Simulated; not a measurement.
# CsCd4As3, PBE: a self-consistent calculation at fixed positions

Program: an electronic-structure code (development build), plane waves with its own PAW datasets. The cell is strained, with displaced atoms. It was generated, and needn't be a real material.

## Input

Lengths are in Å, energies in eV and positions fractional. Keys for the starting density, mixing and convergence are left out.

```yaml
crystal:
  lattice:
    - [4.454217, 0.192849, -0.096759]
    - [0.192849, 4.541749, -0.097597]
    - [-0.231994, -0.234003, 10.63943]
  atoms:
    - { symbol: Cs, position: [0.987208, 0.000313, 0.47269] }
    - { symbol: Cd, position: [0.999737, 0.504237, 0.19208] }
    - { symbol: Cd, position: [0.455572, 0.986264, 0.158928] }
    - { symbol: Cd, position: [0.982861, 0.546318, 0.885078] }
    - { symbol: Cd, position: [0.523362, 0.984611, 0.84233] }
    - { symbol: As, position: [0.502618, 0.477487, 0.314352] }
    - { symbol: As, position: [0.518423, 0.545424, 0.69995] }
    - { symbol: As, position: [0.995722, 0.93731, 0.03818] }
kpoints:
  mp_grid: { grid: [4, 4, 2], shift: [0.5, 0.0, 0.5] }
magnetization:
  spin_polarized: false
scf:
  occupations: { method: fermi_dirac }
  lower_state_search: "off"
hamiltonian:
  pseudopotentials: { kind: paw }
  xc: pbe
basis:
  ecutwfc: 420
```

## Result

- Free energy: -53257.0282 eV per cell, -6657.1285 eV per atom (its zero depends on the PAW datasets)
- Energy extrapolated to zero smearing: -53257.0241 eV per cell
- Valence electrons: 134
- k-points at the start of the run: 16
- Spin: not polarised

Electrons near each atom are the smooth valence density's integral over a sphere (radii in Å: Cs 1.40, Cd 1.40, As 1.40). The spheres may overlap, only waves up to 11 Å⁻¹ are summed, and the values aren't ionic charges.

| Atom | Electrons |
|---|---|
| Cs 1 | 6.70 |
| Cd 2 | 18.89 |
| Cd 3 | 18.89 |
| Cd 4 | 18.84 |
| Cd 5 | 18.77 |
| As 6 | 14.12 |
| As 7 | 13.95 |
| As 8 | 14.38 |

Long-wave Fourier components of the smooth valence density, as its integral over the cell times exp(-iG·r), in electrons:

| h k l | d, Å | Re | Im |
|---|---|---|---|
| 0 0 1 | 10.625 | 38.1 | -9.69 |
| 0 0 2 | 5.313 | -27.2 | 3.58 |
| 0 1 0 | 4.526 | -7.00 | 14.7 |
| 1 0 0 | 4.439 | -6.41 | 2.06 |
| 0 1 -1 | 4.227 | 20.9 | 8.16 |
| 1 0 -1 | 4.157 | 23.7 | 8.26 |
| 0 1 1 | 4.104 | 7.94 | 10.5 |
| 1 0 1 | 4.038 | 8.17 | -8.90 |
| 0 0 3 | 3.542 | -26.4 | 7.47 |
| 0 1 -2 | 3.517 | 25.5 | 10.7 |
| 1 0 -2 | 3.477 | 39.0 | 1.55 |
| 0 1 2 | 3.378 | 26.4 | -7.65 |
| 1 0 2 | 3.340 | 25.1 | -0.78 |
| 1 1 0 | 3.312 | -22.0 | 0.42 |

This state isn't known to be the ground state.
